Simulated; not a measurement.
# Mn3HNa2, a composed functional: a self-consistent calculation at fixed positions

Program: an electronic-structure code (development build), plane waves with its own PAW datasets. The cell is a crystal's, with a point defect. It was generated, and needn't be a real material.

## Input

Lengths are in Å, energies in eV and positions fractional. Keys for the starting density, mixing and convergence are left out.

```yaml
crystal:
  lattice:
    - [0.002336, 3.47125, 3.477972]
    - [3.413483, 0.022893, 3.457414]
    - [3.43861, 3.47582, -0.002234]
  atoms:
    - { symbol: Mn, position: [0.623317, 0.651771, 0.638436], spin: 4.5 }
    - { symbol: Mn, position: [0.101859, 0.616838, 0.635082], spin: 4.5 }
    - { symbol: H, position: [0.625321, 0.638608, 0.136204], spin: 0.0 }
    - { symbol: Mn, position: [0.625544, 0.092692, 0.64545], spin: 4.5 }
    - { symbol: Na, position: [0.992844, 0.007322, 0.998161], spin: 0.0 }
    - { symbol: Na, position: [0.264562, 0.250282, 0.260062], spin: 0.0 }
kpoints:
  mp_grid: { grid: [3, 3, 3], shift: [0, 0, 0] }
magnetization:
  spin_polarized: true
scf:
  occupations: { method: fermi_dirac }
hamiltonian:
  pseudopotentials: { kind: paw }
  xc:
    exchange: pbe
    correlation: pbe
    exx: { coeff: 0.332, omega: 0.252 }
total_charge: 1
basis:
  ecutwfc: 420
```

## Result

The hybrid ran on the mesh above. Its free energy and density were then corrected to a 5×5×5 mesh, by adding the change that a PBE run showed between the two meshes.

- Free energy: -14687.6782 eV per cell, -2447.9464 eV per atom (its zero depends on the PAW datasets)
- Valence electrons: 63
- k-points at the start of the run: 14
- Spin: collinear
- Total spin moment of the cell: about 3.8 μB

Electrons near each atom are the smooth valence density's integral over a sphere (radii in Å: Mn 1.40, H 0.66, Na 1.40). The spheres may overlap, only waves up to 11 Å⁻¹ are summed, and the values aren't ionic charges. The spin moments are the program's own, from other spheres that don't overlap.

| Atom | Electrons | Spin moment, μB |
|---|---|---|
| Mn 1 | 14.41 | -3.95 |
| Mn 2 | 14.38 | 3.81 |
| H 3 | 0.55 | -0.02 |
| Mn 4 | 14.47 | 3.65 |
| Na 5 | 8.56 | -0.03 |
| Na 6 | 8.52 | -0.02 |

Long-wave Fourier components of the smooth valence density, as its integral over the cell times exp(-iG·r), in electrons:

| h k l | d, Å | Re | Im |
|---|---|---|---|
| 0 0 1 | 3.998 | -15.5 | 19.7 |
| 1 1 1 | 3.994 | 3.04 | -5.48 |
| 1 0 0 | 3.991 | -1.15 | 3.22 |
| 0 1 0 | 3.959 | 1.14 | 4.01 |
| 1 1 0 | 3.469 | -6.26 | 10.9 |
| 1 0 1 | 3.462 | -3.12 | -8.86 |
| 0 1 1 | 3.425 | -3.65 | -9.81 |
| 2 1 1 | 2.457 | 4.32 | -1.02 |
| 1 0 -1 | 2.445 | 20.4 | 0.07 |
| 1 1 2 | 2.445 | 20.9 | 2.00 |
| 0 1 -1 | 2.444 | 20.7 | -2.64 |
| 1 2 1 | 2.429 | 4.77 | 1.43 |
| 1 -1 0 | 2.425 | 3.98 | 2.60 |
| 2 1 0 | 2.094 | 12.1 | 11.1 |

This state isn't known to be the ground state.
